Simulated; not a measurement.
# SbLiAlGa4P4, r2SCAN: a self-consistent calculation at fixed positions

Program: an electronic-structure code (development build), plane waves with its own PAW datasets. The cell is a stack of two films. It was generated, and needn't be a real material.

## Input

Lengths are in Å, energies in eV and positions fractional. Keys for the starting density, mixing and convergence are left out.

```yaml
crystal:
  lattice:
    - [4.298062, -0.010145, 0.005056]
    - [2.157817, -3.698577, 0.024494]
    - [0.018623, -0.093422, 15.868169]
  atoms:
    - { symbol: Sb, position: [0.560897, 0.148474, 0.134937] }
    - { symbol: Li, position: [0.868878, 0.478142, 0.20391] }
    - { symbol: Al, position: [0.23953, 0.782793, 0.070018] }
    - { symbol: Ga, position: [0.953169, 0.575375, 0.379088] }
    - { symbol: Ga, position: [0.267289, 0.912005, 0.545508] }
    - { symbol: Ga, position: [0.595767, 0.233451, 0.72259] }
    - { symbol: Ga, position: [0.94789, 0.57482, 0.89171] }
    - { symbol: P, position: [0.285397, 0.918431, 0.42311] }
    - { symbol: P, position: [0.63344, 0.212012, 0.590814] }
    - { symbol: P, position: [0.975532, 0.551172, 0.764354] }
    - { symbol: P, position: [0.291823, 0.889178, 0.931585] }
kpoints:
  mp_grid: { grid: [5, 5, 2], shift: [0.0, 0.0, 0.0] }
magnetization:
  spin_polarized: false
scf:
  occupations: { method: gaussian, width: 0.0291 }
  lower_state_search: "off"
hamiltonian:
  pseudopotentials: { kind: paw }
  xc: r2scan
basis:
  ecutwfc: 500
```

## Result

- Free energy: -25442.0659 eV per cell, -2312.9151 eV per atom (its zero depends on the PAW datasets)
- Energy extrapolated to zero smearing: -25442.0655 eV per cell
- Valence electrons: 93
- k-points at the start of the run: 26
- Spin: not polarised

Electrons near each atom are the smooth valence density's integral over a sphere (radii in Å: Sb 1.40, Li 1.40, Al 1.40, Ga 1.40, P 1.39). The spheres may overlap, only waves up to 11 Å⁻¹ are summed, and the values aren't ionic charges.

| Atom | Electrons |
|---|---|
| Sb 1 | 13.36 |
| Li 2 | 2.64 |
| Al 3 | 2.18 |
| Ga 4 | 11.80 |
| Ga 5 | 12.44 |
| Ga 6 | 12.26 |
| Ga 7 | 12.32 |
| P 8 | 4.88 |
| P 9 | 4.70 |
| P 10 | 4.80 |
| P 11 | 4.55 |

Long-wave Fourier components of the smooth valence density, as its integral over the cell times exp(-iG·r), in electrons:

| h k l | d, Å | Re | Im |
|---|---|---|---|
| 0 0 1 | 15.867 | -4.20 | 7.63 |
| 0 0 2 | 7.934 | 2.29 | 0.13 |
| 0 0 3 | 5.289 | -11.1 | -6.82 |
| 0 0 4 | 3.967 | -17.8 | 8.21 |
| 1 1 0 | 3.723 | -12.8 | 9.03 |
| 1 0 0 | 3.707 | 1.01 | 3.56 |
| 0 1 0 | 3.693 | -1.42 | -2.12 |
| 1 1 1 | 3.631 | -9.36 | 18.7 |
| 1 1 -1 | 3.618 | -6.24 | 3.73 |
| 1 0 -1 | 3.613 | -1.06 | 11.0 |
| 1 0 1 | 3.607 | -1.85 | 7.90 |
| 0 1 1 | 3.607 | -3.14 | -6.52 |
| 0 1 -1 | 3.588 | -8.82 | -4.18 |
| 1 1 2 | 3.380 | 10.8 | -37.4 |

This state isn't known to be the ground state.
